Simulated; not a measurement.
# Bi2O4HoCl, r2SCAN +U: a self-consistent calculation at fixed positions

Program: an electronic-structure code (development build), plane waves with its own PAW datasets. The cell is a slab in vacuum. It was generated, and needn't be a real material.

## Input

Lengths are in Å, energies in eV and positions fractional. Keys for the starting density, mixing and convergence are left out.

```yaml
crystal:
  lattice:
    - [3.883509, 0.0, 0.0]
    - [0.003002, -3.886545, 0.0]
    - [0.0, 0.0, 24.05943007]
  atoms:
    - { symbol: Bi, position: [0.507876, 0.496189, 0.43920399] }
    - { symbol: Bi, position: [0.495567, 0.503741, 0.64670817] }
    - { symbol: O, position: [0.001965, 0.493179, 0.48372054] }
    - { symbol: O, position: [0.518569, 0.002554, 0.48380783] }
    - { symbol: O, position: [0.998614, 0.499718, 0.60093347] }
    - { symbol: O, position: [0.503035, 0.998916, 0.60350823] }
    - { symbol: Ho, position: [0.998116, 0.014011, 0.54272063] }
    - { symbol: Cl, position: [0.99686, 0.015623, 0.35329183] }
kpoints:
  mp_grid: { grid: [5, 5, 1], shift: [0.5, 0.5, 0.0] }
magnetization:
  spin_polarized: true
scf:
  occupations: { method: fermi_dirac, width: 0.0425 }
hamiltonian:
  pseudopotentials: { kind: paw }
  xc: r2scan
  hubbard:
    projectors: all-electron-ortho-atomic
    sites: [{ species: Ho, l: f, u_eff: 3.07 }]
efield:
  axis: 3
  dipole_correction: true
basis:
  ecutwfc: 500
```

## Result

- Free energy: -39516.9266 eV per cell, -4939.6158 eV per atom (its zero depends on the PAW datasets)
- Energy extrapolated to zero smearing: -39516.9165 eV per cell
- Valence electrons: 82
- k-points at the start of the run: 13
- Spin: collinear
- Total spin moment of the cell: about 3.7 μB

Electrons near each atom are the smooth valence density's integral over a sphere (radii in Å: Bi 1.40, O 0.95, Ho 1.40, Cl 1.28). The spheres may overlap, only waves up to 11 Å⁻¹ are summed, and the values aren't ionic charges. The spin moments are the program's own, from other spheres that don't overlap.

| Atom | Electrons | Spin moment, μB |
|---|---|---|
| Bi 1 | 12.68 | 0.00 |
| Bi 2 | 12.79 | 0.00 |
| O 3 | 5.74 | -0.01 |
| O 4 | 5.74 | -0.01 |
| O 5 | 5.71 | 0.00 |
| O 6 | 5.72 | 0.00 |
| Ho 7 | 18.74 | 3.96 |
| Cl 8 | 6.05 | -0.27 |

Eigenvalues of the Hubbard occupation matrices (spin up; spin down):

- Ho 7 4f: 1.00 1.00 1.00 1.00 1.00 1.00 1.00; 0.01 0.01 0.01 0.03 1.00 1.00 1.00

Long-wave Fourier components of the smooth valence density, as the integral over the cell of the density times exp(-iG·r), in electrons:

| h k l | d, Å | Re | Im |
|---|---|---|---|
| 0 0 1 | 24.059 | -68.3 | 12.1 |
| 0 0 2 | 12.030 | 36.9 | -16.6 |
| 0 0 3 | 8.020 | -7.55 | 11.8 |
| 0 0 4 | 6.015 | -5.47 | -2.12 |
| 0 0 5 | 4.812 | 2.88 | -5.79 |
| 0 0 6 | 4.010 | 4.26 | 8.07 |
| 0 1 0 | 3.886 | 0.65 | -2.11 |
| 1 0 0 | 3.884 | 0.77 | 1.16 |
| 0 1 1 | 3.837 | -3.15 | -1.74 |
| 0 1 -1 | 3.837 | -2.53 | 5.62 |
| 1 0 1 | 3.834 | -2.67 | -4.98 |
| 1 0 -1 | 3.834 | -3.44 | 2.68 |
| 0 1 2 | 3.698 | 7.75 | -2.45 |
| 0 1 -2 | 3.698 | 7.37 | -0.62 |

This state isn't known to be the ground state. An open f shell has many self-consistent states, and a run often ends in a higher one.
